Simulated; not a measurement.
# Ti2Sm2Ge2TeIBi, r2SCAN +U: a self-consistent calculation at fixed positions

Program: an electronic-structure code (development build), plane waves with its own PAW datasets. The cell is a stack of two films. It was generated, and needn't be a real material.

## Input

Lengths are in Å, energies in eV and positions fractional. Keys for the starting density, mixing and convergence are left out.

```yaml
crystal:
  lattice:
    - [4.230724, -0.043692, -0.059625]
    - [0.075668, -7.349178, 0.126109]
    - [-0.124473, -0.152013, 8.910019]
  atoms:
    - { symbol: Ti, position: [0.620059, 0.333656, 0.096257] }
    - { symbol: Ti, position: [0.136733, 0.353818, 0.387246] }
    - { symbol: Sm, position: [0.143407, 0.012438, 0.10801] }
    - { symbol: Sm, position: [0.646505, 0.689369, 0.341331] }
    - { symbol: Ge, position: [0.151357, 0.662191, 0.098688] }
    - { symbol: Ge, position: [0.714595, 0.029288, 0.385835] }
    - { symbol: Te, position: [0.873772, 0.379405, 0.746084] }
    - { symbol: I, position: [0.381329, 0.665352, 0.887289] }
    - { symbol: Bi, position: [0.381161, 0.934003, 0.613328] }
kpoints:
  mp_grid: { grid: [4, 3, 2], shift: [0.0, 0.0, 0.0] }
magnetization:
  spin_polarized: false
scf:
  occupations: { method: fermi_dirac, width: 0.0216 }
hamiltonian:
  pseudopotentials: { kind: paw }
  xc: r2scan
  hubbard:
    projectors: atomic
    sites:
      - { species: Sm, l: f, u_eff: 3.97 }
      - { species: Ti, l: d, u_eff: 1.06 }
basis:
  ecutwfc: 500
```

## Result

- Free energy: -57044.8887 eV per cell, -6338.3210 eV per atom (its zero depends on the PAW datasets)
- Energy extrapolated to zero smearing: -57044.8812 eV per cell
- Valence electrons: 132
- k-points at the start of the run: 14
- Spin: not polarised

Electrons near each atom are the smooth valence density's integral over a sphere (radii in Å: Ti 1.40, Sm 1.40, Ge 1.40, Te 1.40, I 1.40, Bi 1.40). The spheres may overlap, only waves up to 11 Å⁻¹ are summed, and the values aren't ionic charges.

| Atom | Electrons |
|---|---|
| Ti 1 | 10.46 |
| Ti 2 | 10.39 |
| Sm 3 | 13.90 |
| Sm 4 | 13.91 |
| Ge 5 | 13.55 |
| Ge 6 | 13.03 |
| Te 7 | 14.00 |
| I 8 | 15.39 |
| Bi 9 | 12.84 |

Eigenvalues of the Hubbard occupation matrices (for one spin):

- Ti 1 3d: 0.17 0.22 0.25 0.52 0.56
- Ti 2 3d: 0.16 0.17 0.28 0.39 0.65
- Sm 3 4f: 0.00 0.00 0.00 0.01 0.94 0.97 0.97
- Sm 4 4f: 0.00 0.00 0.01 0.01 0.92 0.96 0.97

Long-wave Fourier components of the smooth valence density, as its integral over the cell times exp(-iG·r), in electrons:

| h k l | d, Å | Re | Im |
|---|---|---|---|
| 0 0 1 | 8.903 | 6.13 | -17.4 |
| 0 1 0 | 7.345 | -3.36 | 11.3 |
| 0 1 1 | 5.765 | -13.1 | -0.98 |
| 0 1 -1 | 5.572 | -17.2 | 16.4 |
| 0 0 2 | 4.452 | -1.54 | 1.52 |
| 1 0 0 | 4.229 | -5.06 | -5.87 |
| 0 1 2 | 3.867 | 4.01 | -8.40 |
| 1 0 -1 | 3.863 | 0.45 | -14.6 |
| 1 0 1 | 3.778 | 9.40 | -21.4 |
| 0 1 -2 | 3.750 | 15.5 | 18.3 |
| 1 1 0 | 3.699 | 11.2 | -18.2 |
| 0 2 0 | 3.672 | 2.70 | 0.78 |
| 1 -1 0 | 3.631 | -20.7 | 12.3 |
| 0 2 1 | 3.437 | -23.9 | -14.2 |

This state isn't known to be the ground state.
